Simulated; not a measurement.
# Ge2Lu2Au2, r2SCAN: a self-consistent calculation at fixed positions

Program: an electronic-structure code (development build), plane waves with its own PAW datasets. The cell is strained, with displaced atoms. It was generated, and needn't be a real material.

## Input

Lengths are in Å, energies in eV and positions fractional. Keys for the starting density, mixing and convergence are left out.

```yaml
crystal:
  lattice:
    - [4.437427, 0.148083, -0.020048]
    - [-2.09047, 3.76574, -0.066377]
    - [-0.03258, -0.143365, 7.038921]
  atoms:
    - { symbol: Ge, position: [0.359748, 0.703751, 0.272527] }
    - { symbol: Ge, position: [0.67606, 0.344345, 0.776776] }
    - { symbol: Lu, position: [0.939303, 0.96739, 0.998005] }
    - { symbol: Lu, position: [0.064514, 0.04967, 0.493092] }
    - { symbol: Au, position: [0.33328, 0.663334, 0.679091] }
    - { symbol: Au, position: [0.666517, 0.353864, 0.181927] }
kpoints:
  mp_grid: { grid: [5, 5, 3], shift: [0.5, 0.5, 0.5] }
magnetization:
  spin_polarized: false
scf:
  occupations: { method: gaussian, width: 0.2325 }
  lower_state_search: "off"
hamiltonian:
  pseudopotentials: { kind: paw }
  xc: r2scan
basis:
  ecutwfc: 500
```

## Result

- Free energy: -64424.4896 eV per cell, -10737.4149 eV per atom (its zero depends on the PAW datasets)
- Energy extrapolated to zero smearing: -64424.4782 eV per cell
- Valence electrons: 116
- k-points at the start of the run: 38
- Spin: not polarised

Electrons near each atom are the smooth valence density's integral over a sphere (radii in Å: Ge 1.40, Lu 1.40, Au 1.40). The spheres may overlap, only waves up to 11 Å⁻¹ are summed, and the values aren't ionic charges.

| Atom | Electrons |
|---|---|
| Ge 1 | 13.15 |
| Ge 2 | 13.13 |
| Lu 3 | 22.92 |
| Lu 4 | 22.92 |
| Au 5 | 18.11 |
| Au 6 | 18.11 |

Long-wave Fourier components of the smooth valence density, as the integral over the cell of the density times exp(-iG·r), in electrons:

| h k l | d, Å | Re | Im |
|---|---|---|---|
| 0 0 1 | 7.035 | 0.08 | -0.88 |
| 1 0 0 | 3.950 | 9.98 | 0.93 |
| 0 1 0 | 3.831 | 12.3 | 0.27 |
| 1 -1 0 | 3.729 | 14.6 | 0.48 |
| 0 0 2 | 3.517 | 0.17 | -11.8 |
| 1 0 -1 | 3.485 | -2.57 | 25.2 |
| 0 1 -1 | 3.422 | 0.94 | -0.33 |
| 1 0 1 | 3.406 | 3.33 | 27.9 |
| 1 -1 1 | 3.313 | -3.26 | -8.47 |
| 0 1 1 | 3.310 | -1.59 | -4.64 |
| 1 -1 -1 | 3.277 | 3.99 | -6.48 |
| 1 0 -2 | 2.663 | 45.9 | -8.16 |
| 0 1 -2 | 2.644 | 44.1 | -11.2 |
| 1 0 2 | 2.592 | 43.9 | 4.97 |

This state isn't known to be the ground state.
